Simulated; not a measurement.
# SbKS2, r2SCAN: a self-consistent calculation at fixed positions

Program: an electronic-structure code (development build), plane waves with its own PAW datasets. The cell is a known structure type with other elements put in, at an estimated volume. It was generated, and needn't be a real material.

## Input

Lengths are in Å, energies in eV and positions fractional. Keys for the starting density, mixing and convergence are left out.

```yaml
crystal:
  lattice:
    - [2.07253, 3.589722, 0.0]
    - [-2.07253, 3.589722, 0.0]
    - [0.0, -2.393148, 7.39247]
  atoms:
    - { symbol: Sb, position: [0.0, 0.0, 0.0] }
    - { symbol: K, position: [0.5, 0.5, 0.5] }
    - { symbol: S, position: [0.73773, 0.73773, 0.21319] }
    - { symbol: S, position: [0.26227, 0.26227, 0.78681] }
kpoints:
  mp_grid: { grid: [5, 5, 3], shift: [0.5, 0.5, 0.0] }
magnetization:
  spin_polarized: false
scf:
  occupations: { method: fermi_dirac, width: 0.014 }
  lower_state_search: "off"
hamiltonian:
  pseudopotentials: { kind: paw }
  xc: r2scan
basis:
  ecutwfc: 500
```

## Result

- Free energy: -9856.3018 eV per cell, -2464.0754 eV per atom (its zero depends on the PAW datasets)
- Energy extrapolated to zero smearing: -9856.3018 eV per cell
- Valence electrons: 36
- k-points at the start of the run: 24
- Spin: not polarised

Electrons near each atom are the smooth valence density's integral over a sphere (radii in Å: Sb 1.40, K 1.40, S 1.32). The spheres may overlap, only waves up to 11 Å⁻¹ are summed, and the values aren't ionic charges.

| Atom | Electrons |
|---|---|
| Sb 1 | 12.72 |
| K 2 | 7.84 |
| S 3 | 5.23 |
| S 4 | 5.23 |

Long-wave Fourier components of the smooth valence density, as the integral over the cell of the density times exp(-iG·r), in electrons:

| h k l | d, Å | Re | Im |
|---|---|---|---|
| 0 0 1 | 7.393 | 7.91 | 0.00 |
| 0 0 2 | 3.696 | 9.63 | 0.00 |
| 1 0 0 | 3.544 | 3.58 | 0.00 |
| 0 1 0 | 3.544 | 3.58 | 0.00 |
| 1 1 -1 | 3.544 | 3.58 | 0.00 |
| 1 0 -1 | 3.415 | 8.86 | 0.00 |
| 0 1 -1 | 3.415 | 8.86 | 0.00 |
| 1 1 0 | 3.415 | 8.86 | 0.00 |
| 1 0 1 | 3.013 | 19.0 | 0.00 |
| 1 1 -2 | 3.013 | 19.0 | 0.00 |
| 0 1 1 | 3.013 | 19.0 | 0.00 |
| 0 1 -2 | 2.790 | 1.86 | 0.00 |
| 1 0 -2 | 2.790 | 1.86 | 0.00 |
| 1 1 1 | 2.790 | 1.86 | 0.00 |

This state isn't known to be the ground state.
